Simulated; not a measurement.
# Cs2Ni2Br6, PBE: a self-consistent calculation at fixed positions

Program: an electronic-structure code (development build), plane waves with its own PAW datasets. The cell is strained, with displaced atoms. It was generated, and needn't be a real material.

## Input

Lengths are in Å, energies in eV and positions fractional. Keys for the starting density, mixing and convergence are left out.

```yaml
crystal:
  lattice:
    - [7.472592, -0.081713, 0.213528]
    - [-3.807062, 6.560406, -0.044687]
    - [0.178216, 0.059826, 6.138703]
  atoms:
    - { symbol: Cs, position: [0.317554, 0.645006, 0.757309] }
    - { symbol: Cs, position: [0.646849, 0.32772, 0.245614] }
    - { symbol: Ni, position: [0.948154, 0.953704, 0.001161] }
    - { symbol: Ni, position: [0.007325, 0.998967, 0.4971] }
    - { symbol: Br, position: [0.125244, 0.285473, 0.211007] }
    - { symbol: Br, position: [0.830847, 0.201542, 0.785924] }
    - { symbol: Br, position: [0.696009, 0.83354, 0.205174] }
    - { symbol: Br, position: [0.837126, 0.695906, 0.772408] }
    - { symbol: Br, position: [0.199089, 0.859136, 0.26059] }
    - { symbol: Br, position: [0.319347, 0.122476, 0.75987] }
kpoints:
  mp_grid: { grid: [3, 3, 3], shift: [0.5, 0.5, 0.0] }
magnetization:
  spin_polarized: false
scf:
  occupations: { method: fermi_dirac }
  lower_state_search: "off"
hamiltonian:
  pseudopotentials: { kind: paw }
  xc: pbe
basis:
  ecutwfc: 420
```

## Result

- Free energy: -39726.9941 eV per cell, -3972.6994 eV per atom (its zero depends on the PAW datasets)
- Energy extrapolated to zero smearing: -39726.8224 eV per cell
- Valence electrons: 96
- k-points at the start of the run: 14
- Spin: not polarised

Electrons near each atom are the smooth valence density's integral over a sphere (radii in Å: Cs 1.40, Ni 1.38, Br 1.40). The spheres may overlap, only waves up to 11 Å⁻¹ are summed, and the values aren't ionic charges.

| Atom | Electrons |
|---|---|
| Cs 1 | 6.69 |
| Cs 2 | 6.70 |
| Ni 3 | 17.99 |
| Ni 4 | 17.14 |
| Br 5 | 6.09 |
| Br 6 | 6.04 |
| Br 7 | 6.45 |
| Br 8 | 6.19 |
| Br 9 | 6.07 |
| Br 10 | 6.05 |

Long-wave Fourier components of the smooth valence density, as the integral over the cell of the density times exp(-iG·r), in electrons:

| h k l | d, Å | Re | Im |
|---|---|---|---|
| 1 -1 0 | 6.540 | 32.6 | -1.85 |
| 0 1 0 | 6.517 | 34.8 | 3.90 |
| 1 0 0 | 6.413 | 33.0 | 4.36 |
| 0 0 1 | 6.130 | 5.51 | -0.21 |
| 1 0 1 | 4.570 | 1.82 | 7.71 |
| 1 -1 1 | 4.566 | -0.24 | 1.48 |
| 0 1 1 | 4.511 | -2.69 | 1.46 |
| 0 1 -1 | 4.421 | 1.86 | 5.75 |
| 1 -1 -1 | 4.385 | 2.70 | 5.80 |
| 1 0 -1 | 4.305 | -1.71 | 7.43 |
| 1 -2 0 | 3.792 | 30.0 | -10.0 |
| 2 -1 0 | 3.731 | 29.1 | 8.16 |
| 1 1 0 | 3.718 | 27.9 | 5.49 |
| 2 -1 1 | 3.272 | 2.30 | 6.24 |

This state isn't known to be the ground state. Spin polarisation was switched off, and a magnetic state may lie much lower.
